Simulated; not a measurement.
# Ag2InLa, r2SCAN: a self-consistent calculation at fixed positions

Program: an electronic-structure code (development build), plane waves with its own PAW datasets. The cell is strained, with displaced atoms. It was generated, and needn't be a real material.

## Input

Lengths are in Å, energies in eV and positions fractional. Keys for the starting density, mixing and convergence are left out.

```yaml
crystal:
  lattice:
    - [0.025116, 3.533568, 3.536449]
    - [3.558676, -0.019426, 3.580991]
    - [3.569315, 3.588748, -0.030064]
  atoms:
    - { symbol: Ag, position: [0.207584, 0.249548, 0.301853] }
    - { symbol: Ag, position: [0.777647, 0.73665, 0.685126] }
    - { symbol: In, position: [0.962595, 0.995746, 0.016941] }
    - { symbol: La, position: [0.496092, 0.455021, 0.479219] }
kpoints:
  mp_grid: { grid: [5, 4, 4], shift: [0.0, 0.5, 0.5] }
magnetization:
  spin_polarized: false
scf:
  occupations: { method: fermi_dirac }
  lower_state_search: "off"
hamiltonian:
  pseudopotentials: { kind: paw }
  xc: r2scan
basis:
  ecutwfc: 500
```

## Result

- Free energy: -27085.5090 eV per cell, -6771.3772 eV per atom (its zero depends on the PAW datasets)
- Energy extrapolated to zero smearing: -27085.4820 eV per cell
- Valence electrons: 62
- k-points at the start of the run: 40
- Spin: not polarised

Electrons near each atom are the smooth valence density's integral over a sphere (radii in Å: Ag 1.40, In 1.40, La 1.40). The spheres may overlap, only waves up to 11 Å⁻¹ are summed, and the values aren't ionic charges.

| Atom | Electrons |
|---|---|
| Ag 1 | 18.18 |
| Ag 2 | 18.17 |
| In 3 | 11.49 |
| La 4 | 8.29 |

Long-wave Fourier components of the smooth valence density, as the integral over the cell of the density times exp(-iG·r), in electrons:

| h k l | d, Å | Re | Im |
|---|---|---|---|
| 0 0 1 | 4.154 | -7.49 | -2.26 |
| 0 1 0 | 4.137 | 2.41 | -1.52 |
| 1 1 1 | 4.107 | 9.46 | -0.39 |
| 1 0 0 | 4.069 | 9.74 | 2.36 |
| 1 1 0 | 3.573 | -14.4 | 1.34 |
| 1 0 1 | 3.570 | -14.1 | -0.52 |
| 0 1 1 | 3.551 | -12.5 | -0.80 |
| 0 1 -1 | 2.552 | 30.1 | 1.32 |
| 1 1 2 | 2.531 | 27.0 | 4.98 |
| 1 2 1 | 2.524 | 29.3 | 6.61 |
| 1 0 -1 | 2.514 | 26.8 | 1.92 |
| 1 -1 0 | 2.505 | 29.7 | 0.69 |
| 2 1 1 | 2.499 | 29.5 | 7.37 |
| 1 0 2 | 2.170 | 12.5 | 0.74 |

This state isn't known to be the ground state.
